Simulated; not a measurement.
# Sn4Nd4Ni4, r2SCAN: a self-consistent calculation at fixed positions

Program: an electronic-structure code (development build), plane waves with its own PAW datasets. The cell is a known structure type with other elements put in, then strained and with its atoms displaced. It was generated, and needn't be a real material.

## Input

Lengths are in Å, energies in eV and positions fractional. Keys for the starting density, mixing and convergence are left out.

```yaml
crystal:
  lattice:
    - [7.120085, 0.037177, 0.107026]
    - [0.023014, 4.388798, -0.004453]
    - [0.113621, -0.007637, 7.482487]
  atoms:
    - { symbol: Sn, position: [0.309764, 0.218848, 0.430428] }
    - { symbol: Sn, position: [0.19556, 0.757428, 0.903771] }
    - { symbol: Sn, position: [0.809698, 0.284225, 0.078872] }
    - { symbol: Sn, position: [0.709887, 0.726999, 0.616877] }
    - { symbol: Nd, position: [0.006775, 0.284571, 0.713189] }
    - { symbol: Nd, position: [0.456416, 0.712482, 0.221784] }
    - { symbol: Nd, position: [0.50779, 0.223974, 0.785493] }
    - { symbol: Nd, position: [0.970719, 0.708242, 0.293849] }
    - { symbol: Ni, position: [0.178871, 0.254531, 0.099529] }
    - { symbol: Ni, position: [0.313636, 0.750732, 0.588789] }
    - { symbol: Ni, position: [0.694188, 0.249512, 0.429051] }
    - { symbol: Ni, position: [0.79354, 0.77795, 0.91662] }
kpoints:
  mp_grid: { grid: [3, 4, 3], shift: [0.0, 0.0, 0.5] }
magnetization:
  spin_polarized: false
scf:
  occupations: { method: fermi_dirac }
  lower_state_search: standard
hamiltonian:
  pseudopotentials: { kind: paw }
  xc: r2scan
basis:
  ecutwfc: 500
```

## Result

- Free energy: -76910.5310 eV per cell, -6409.2109 eV per atom (its zero depends on the PAW datasets)
- Energy extrapolated to zero smearing: -76909.8598 eV per cell
- Valence electrons: 184
- k-points at the start of the run: 19
- Spin: not polarised

Electrons near each atom are the smooth valence density's integral over a sphere (radii in Å: Sn 1.40, Nd 1.40, Ni 1.38). The spheres may overlap, only waves up to 11 Å⁻¹ are summed, and the values aren't ionic charges.

| Atom | Electrons |
|---|---|
| Sn 1 | 12.71 |
| Sn 2 | 12.61 |
| Sn 3 | 12.67 |
| Sn 4 | 12.72 |
| Nd 5 | 11.70 |
| Nd 6 | 11.64 |
| Nd 7 | 11.68 |
| Nd 8 | 11.65 |
| Ni 9 | 17.73 |
| Ni 10 | 17.91 |
| Ni 11 | 17.71 |
| Ni 12 | 17.94 |

Long-wave Fourier components of the smooth valence density, as its integral over the cell times exp(-iG·r), in electrons:

| h k l | d, Å | Re | Im |
|---|---|---|---|
| 0 0 1 | 7.480 | -1.84 | 4.57 |
| 1 0 0 | 7.117 | 0.81 | 0.71 |
| 1 0 1 | 5.236 | 19.8 | -1.12 |
| 1 0 -1 | 5.080 | 27.0 | 4.50 |
| 0 1 0 | 4.389 | -4.01 | -0.18 |
| 0 1 -1 | 3.789 | 20.1 | -2.86 |
| 0 1 1 | 3.781 | -18.8 | 6.61 |
| 1 1 0 | 3.753 | -3.17 | -4.44 |
| 0 0 2 | 3.740 | 14.2 | -2.96 |
| 1 -1 0 | 3.718 | -4.65 | -0.20 |
| 2 0 0 | 3.559 | -42.7 | 5.17 |
| 1 1 1 | 3.374 | -18.2 | -1.09 |
| 1 -1 1 | 3.353 | 17.7 | 4.86 |
| 1 0 2 | 3.353 | -19.1 | 1.48 |

This state isn't known to be the ground state.
